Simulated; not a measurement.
# CsSbF6, PBE: a self-consistent calculation at fixed positions

Program: an electronic-structure code (development build), plane waves with its own PAW datasets. The cell is strained, with displaced atoms. It was generated, and needn't be a real material.

## Input

Lengths are in Å, energies in eV and positions fractional. Keys for the starting density, mixing and convergence are left out.

```yaml
crystal:
  lattice:
    - [3.751888, 2.127795, 2.520399]
    - [-3.973707, 2.194728, 2.783288]
    - [-0.052944, -4.6128, 2.892367]
  atoms:
    - { symbol: Cs, position: [0.514053, 0.516502, 0.522471] }
    - { symbol: Sb, position: [0.974696, 0.002266, 0.003988] }
    - { symbol: F, position: [0.192153, 0.286313, 0.922599] }
    - { symbol: F, position: [0.908845, 0.181884, 0.287829] }
    - { symbol: F, position: [0.261856, 0.941085, 0.19945] }
    - { symbol: F, position: [0.822998, 0.73211, 0.120309] }
    - { symbol: F, position: [0.072507, 0.796967, 0.712275] }
    - { symbol: F, position: [0.707348, 0.097364, 0.784813] }
kpoints:
  mp_grid: { grid: [4, 4, 4], shift: [0.5, 0.0, 0.5] }
magnetization:
  spin_polarized: false
scf:
  occupations: { method: fermi_dirac }
  lower_state_search: "off"
hamiltonian:
  pseudopotentials: { kind: paw }
  xc: pbe
basis:
  ecutwfc: 420
```

## Result

- Free energy: -17007.6813 eV per cell, -2125.9602 eV per atom (its zero depends on the PAW datasets)
- Energy extrapolated to zero smearing: -17007.6813 eV per cell
- Valence electrons: 66
- k-points at the start of the run: 32
- Spin: not polarised

Electrons near each atom are the smooth valence density's integral over a sphere (radii in Å: Cs 1.40, Sb 1.40, F 0.96). The spheres may overlap, only waves up to 11 Å⁻¹ are summed, and the values aren't ionic charges.

| Atom | Electrons |
|---|---|
| Cs 1 | 6.69 |
| Sb 2 | 15.24 |
| F 3 | 6.77 |
| F 4 | 6.79 |
| F 5 | 6.84 |
| F 6 | 6.86 |
| F 7 | 6.71 |
| F 8 | 6.77 |

Long-wave Fourier components of the smooth valence density, as its integral over the cell times exp(-iG·r), in electrons:

| h k l | d, Å | Re | Im |
|---|---|---|---|
| 0 0 1 | 5.401 | 16.8 | -0.69 |
| 0 1 0 | 5.270 | 19.7 | -0.51 |
| 1 0 0 | 4.929 | 19.9 | 2.44 |
| 0 1 -1 | 3.927 | 13.6 | 0.74 |
| 1 0 -1 | 3.856 | 14.7 | 1.84 |
| 1 -1 0 | 3.856 | 15.5 | 0.30 |
| 0 1 1 | 3.634 | 15.3 | -3.82 |
| 1 0 1 | 3.458 | 14.8 | -2.96 |
| 1 1 0 | 3.389 | 14.3 | 2.83 |
| 1 -1 -1 | 3.182 | 12.9 | 4.08 |
| 1 -1 1 | 3.096 | 10.7 | -1.60 |
| 1 1 -1 | 3.047 | 11.1 | 1.16 |
| 1 1 1 | 2.722 | -17.7 | 2.06 |
| 0 0 2 | 2.701 | -4.59 | -2.84 |

This state isn't known to be the ground state.
